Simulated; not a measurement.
# Cd8P12Br4, r2SCAN: a self-consistent calculation at fixed positions

Program: an electronic-structure code (development build), plane waves with its own PAW datasets. The cell is strained, with displaced atoms. It was generated, and needn't be a real material.

## Input

Lengths are in Å, energies in eV and positions fractional. Keys for the starting density, mixing and convergence are left out.

```yaml
crystal:
  lattice:
    - [2.722906, 4.184807, 7.298536]
    - [4.089118, -4.395525, 0.127959]
    - [5.258128, 4.430979, -7.380269]
  atoms:
    - { symbol: Cd, position: [0.074617, 0.840652, 0.080562] }
    - { symbol: Cd, position: [0.58411, 0.872129, 0.58597] }
    - { symbol: Cd, position: [0.169425, 0.140506, 0.679433] }
    - { symbol: Cd, position: [0.669922, 0.142282, 0.177481] }
    - { symbol: Cd, position: [0.367749, 0.368748, 0.281572] }
    - { symbol: Cd, position: [0.850943, 0.351966, 0.782497] }
    - { symbol: Cd, position: [0.474934, 0.663079, 0.891121] }
    - { symbol: Cd, position: [0.968232, 0.665092, 0.383803] }
    - { symbol: P, position: [0.240647, 0.092371, 0.922404] }
    - { symbol: P, position: [0.755151, 0.103973, 0.438146] }
    - { symbol: P, position: [0.452435, 0.169719, 0.641232] }
    - { symbol: P, position: [0.957321, 0.162151, 0.137941] }
    - { symbol: P, position: [0.029909, 0.461133, 0.014822] }
    - { symbol: P, position: [0.518284, 0.441815, 0.522947] }
    - { symbol: P, position: [0.48739, 0.047815, 0.984819] }
    - { symbol: P, position: [0.98488, 0.049858, 0.476429] }
    - { symbol: P, position: [0.091304, 0.331722, 0.310557] }
    - { symbol: P, position: [0.592688, 0.343397, 0.801804] }
    - { symbol: P, position: [0.322382, 0.421347, 0.023267] }
    - { symbol: P, position: [0.815756, 0.41471, 0.527915] }
    - { symbol: Br, position: [0.34812, 0.886003, 0.276079] }
    - { symbol: Br, position: [0.846086, 0.88992, 0.774862] }
    - { symbol: Br, position: [0.228625, 0.612306, 0.650363] }
    - { symbol: Br, position: [0.714594, 0.615277, 0.149646] }
kpoints:
  mp_grid: { grid: [2, 3, 2], shift: [0.0, 0.5, 0.0] }
magnetization:
  spin_polarized: false
scf:
  occupations: { method: fermi_dirac }
  lower_state_search: "off"
hamiltonian:
  pseudopotentials: { kind: paw }
  xc: r2scan
basis:
  ecutwfc: 500
```

## Result

- Free energy: -86431.0355 eV per cell, -3601.2931 eV per atom (its zero depends on the PAW datasets)
- Energy extrapolated to zero smearing: -86431.0343 eV per cell
- Valence electrons: 248
- k-points at the start of the run: 8
- Spin: not polarised

Electrons near each atom are the smooth valence density's integral over a sphere (radii in Å: Cd 1.40, P 1.39, Br 1.40). The spheres may overlap, only waves up to 11 Å⁻¹ are summed, and the values aren't ionic charges.

| Atom | Electrons |
|---|---|
| Cd 1 | 18.90 |
| Cd 2 | 18.84 |
| Cd 3 | 18.94 |
| Cd 4 | 18.91 |
| Cd 5 | 18.82 |
| Cd 6 | 18.93 |
| Cd 7 | 18.86 |
| Cd 8 | 18.80 |
| P 9 | 4.83 |
| P 10 | 5.12 |
| P 11 | 5.15 |
| P 12 | 4.88 |
| P 13 | 4.60 |
| P 14 | 4.65 |
| P 15 | 4.78 |
| P 16 | 4.90 |
| P 17 | 4.71 |
| P 18 | 4.87 |
| P 19 | 4.59 |
| P 20 | 4.74 |
| Br 21 | 6.13 |
| Br 22 | 6.16 |
| Br 23 | 6.12 |
| Br 24 | 6.13 |

Long-wave Fourier components of the smooth valence density, as its integral over the cell times exp(-iG·r), in electrons:

| h k l | d, Å | Re | Im |
|---|---|---|---|
| 0 0 1 | 9.803 | 0.90 | 0.67 |
| 1 0 0 | 8.534 | -1.47 | 2.73 |
| 1 0 -1 | 7.349 | 0.23 | 0.46 |
| 0 1 0 | 5.962 | 2.82 | -7.98 |
| 1 0 1 | 5.797 | -6.97 | -10.8 |
| 1 -1 0 | 5.184 | -0.82 | -0.35 |
| 0 1 -1 | 5.118 | -4.96 | -0.02 |
| 0 1 1 | 5.070 | 0.43 | 5.87 |
| 0 0 2 | 4.901 | -25.1 | -14.7 |
| 1 -1 -1 | 4.858 | 20.9 | -8.57 |
| 1 0 -2 | 4.761 | 0.63 | -1.89 |
| 1 1 0 | 4.636 | 2.73 | 4.16 |
| 1 1 -1 | 4.431 | -27.3 | -1.58 |
| 1 -1 1 | 4.349 | -27.0 | -0.10 |

This state isn't known to be the ground state.
